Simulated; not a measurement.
# V2Mn2O8, PBE +U: a self-consistent calculation at fixed positions

Program: an electronic-structure code (development build), plane waves with its own PAW datasets. The cell is a known structure type with other elements put in, at an estimated volume. It was generated, and needn't be a real material.

## Input

Lengths are in Å, energies in eV and positions fractional. Keys for the starting density, mixing and convergence are left out.

```yaml
crystal:
  lattice:
    - [4.45390354, 0.0, 0.0]
    - [0.01495427, 5.35505976, 0.0]
    - [0.2725979, -0.04337187, 4.87560316]
  atoms:
    - { symbol: V, position: [0.0, 0.1867, 0.25] }
    - { symbol: V, position: [0.0, 0.8133, 0.75] }
    - { symbol: Mn, position: [0.5, 0.6701, 0.25] }
    - { symbol: Mn, position: [0.5, 0.3299, 0.75] }
    - { symbol: O, position: [0.253, 0.397, 0.3852] }
    - { symbol: O, position: [0.747, 0.397, 0.1148] }
    - { symbol: O, position: [0.747, 0.603, 0.6148] }
    - { symbol: O, position: [0.253, 0.603, 0.8852] }
    - { symbol: O, position: [0.226, 0.897, 0.4263] }
    - { symbol: O, position: [0.774, 0.897, 0.0737] }
    - { symbol: O, position: [0.774, 0.103, 0.5737] }
    - { symbol: O, position: [0.226, 0.103, 0.9263] }
kpoints:
  mp_grid: { grid: [4, 4, 4], shift: [0.0, 0.0, 0.5] }
magnetization:
  spin_polarized: true
scf:
  occupations: { method: methfessel_paxton, width: 0.0381 }
hamiltonian:
  pseudopotentials: { kind: paw }
  xc: pbe
  hubbard:
    projectors: all-electron-ortho-atomic
    sites:
      - { species: Mn, l: d, u_eff: 6.59 }
      - { species: V, l: d, u_eff: 4.27 }
basis:
  ecutwfc: 420
```

## Result

- Free energy: -18150.9953 eV per cell, -1512.5829 eV per atom (its zero depends on the PAW datasets)
- Energy extrapolated to zero smearing: -18150.9953 eV per cell
- Valence electrons: 104
- k-points at the start of the run: 32
- Spin: collinear
- Total spin moment of the cell: about 8.0 μB

Electrons near each atom are the smooth valence density's integral over a sphere (radii in Å: V 1.40, Mn 1.40, O 0.95). The spheres may overlap, only waves up to 11 Å⁻¹ are summed, and the values aren't ionic charges. The spin moments are the program's own, from other spheres that don't overlap.

| Atom | Electrons | Spin moment, μB |
|---|---|---|
| V 1 | 13.90 | 0.24 |
| V 2 | 13.90 | 0.24 |
| Mn 3 | 15.09 | 3.40 |
| Mn 4 | 15.09 | 3.40 |
| O 5 | 5.77 | -0.08 |
| O 6 | 5.78 | -0.08 |
| O 7 | 5.77 | -0.08 |
| O 8 | 5.78 | -0.08 |
| O 9 | 5.76 | -0.10 |
| O 10 | 5.76 | -0.10 |
| O 11 | 5.76 | -0.10 |
| O 12 | 5.76 | -0.10 |

Long-wave Fourier components of the smooth valence density, as the integral over the cell of the density times exp(-iG·r), in electrons:

| h k l | d, Å | Re | Im |
|---|---|---|---|
| 0 1 0 | 5.355 | -3.99 | 0.00 |
| 1 0 0 | 4.447 | -1.43 | 0.00 |
| 0 1 -1 | 3.621 | -0.33 | 0.00 |
| 0 1 1 | 3.589 | 0.34 | 0.00 |
| 1 1 0 | 3.427 | 19.8 | 0.00 |
| 1 -1 0 | 3.416 | 19.8 | 0.00 |
| 1 -1 1 | 2.864 | 32.3 | 0.00 |
| 1 1 1 | 2.854 | -32.2 | 0.00 |
| 1 1 -1 | 2.756 | 28.7 | 0.00 |
| 1 -1 -1 | 2.736 | -28.6 | 0.00 |
| 0 2 0 | 2.677 | -11.6 | 0.00 |
| 0 0 2 | 2.438 | -20.4 | 0.00 |
| 0 2 -1 | 2.356 | 8.42 | 0.00 |
| 0 2 1 | 2.338 | -8.38 | 0.00 |

This state isn't known to be the ground state.
